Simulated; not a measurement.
# Br6TeCs2, r2SCAN: a self-consistent calculation at fixed positions

Program: an electronic-structure code (development build), plane waves with its own PAW datasets. The cell matches entry 7222860 of the Crystallography Open Database, at 1.024 times its volume per atom.

## Input

Lengths are in Å, energies in eV and positions fractional. Keys for the starting density, mixing and convergence are left out.

```yaml
crystal:
  lattice:
    - [0.0, 5.47964, 5.47964]
    - [5.47964, 0.0, 5.47964]
    - [5.47964, 5.47964, 0.0]
  atoms:
    - { symbol: Br, position: [0.7514, 0.2486, 0.2486] }
    - { symbol: Br, position: [0.2486, 0.7514, 0.2486] }
    - { symbol: Br, position: [0.2486, 0.7514, 0.7514] }
    - { symbol: Br, position: [0.7514, 0.2486, 0.7514] }
    - { symbol: Br, position: [0.2486, 0.2486, 0.7514] }
    - { symbol: Br, position: [0.7514, 0.7514, 0.2486] }
    - { symbol: Te, position: [0.0, 0.0, 0.0] }
    - { symbol: Cs, position: [0.25, 0.25, 0.25] }
    - { symbol: Cs, position: [0.75, 0.75, 0.75] }
kpoints:
  mp_grid: { grid: [3, 3, 3], shift: [0.0, 0.0, 0.0] }
magnetization:
  spin_polarized: false
scf:
  occupations: { method: cold, width: 0.0399 }
  lower_state_search: "off"
hamiltonian:
  pseudopotentials: { kind: paw }
  xc: r2scan
basis:
  ecutwfc: 500
```

## Result

- Free energy: -35135.0177 eV per cell, -3903.8909 eV per atom (its zero depends on the PAW datasets)
- Energy extrapolated to zero smearing: -35135.0177 eV per cell
- Valence electrons: 76
- k-points at the start of the run: 4
- Spin: not polarised

Electrons near each atom are the smooth valence density's integral over a sphere (radii in Å: Br 1.40, Te 1.40, Cs 1.40). The spheres may overlap, only waves up to 11 Å⁻¹ are summed, and the values aren't ionic charges.

| Atom | Electrons |
|---|---|
| Br 1 | 6.06 |
| Br 2 | 6.06 |
| Br 3 | 6.06 |
| Br 4 | 6.06 |
| Br 5 | 6.06 |
| Br 6 | 6.06 |
| Te 7 | 13.77 |
| Cs 8 | 6.67 |
| Cs 9 | 6.67 |

Long-wave Fourier components of the smooth valence density, as its integral over the cell times exp(-iG·r), in electrons:

| h k l | d, Å | Re | Im |
|---|---|---|---|
| 0 0 1 | 6.327 | 13.9 | 0.00 |
| 0 1 0 | 6.327 | 13.9 | 0.00 |
| 1 0 0 | 6.327 | 13.9 | 0.00 |
| 1 1 1 | 6.327 | 13.9 | 0.00 |
| 0 1 1 | 5.480 | 11.5 | 0.00 |
| 1 0 1 | 5.480 | 11.5 | 0.00 |
| 1 1 0 | 5.480 | 11.5 | 0.00 |
| 0 1 -1 | 3.875 | 11.5 | 0.00 |
| 1 0 -1 | 3.875 | 11.5 | 0.00 |
| 1 1 2 | 3.875 | 11.5 | 0.00 |
| 1 2 1 | 3.875 | 11.5 | 0.00 |
| 1 -1 0 | 3.875 | 11.5 | 0.00 |
| 2 1 1 | 3.875 | 11.5 | 0.00 |
| 0 1 2 | 3.304 | 9.86 | 0.00 |

This state isn't known to be the ground state.
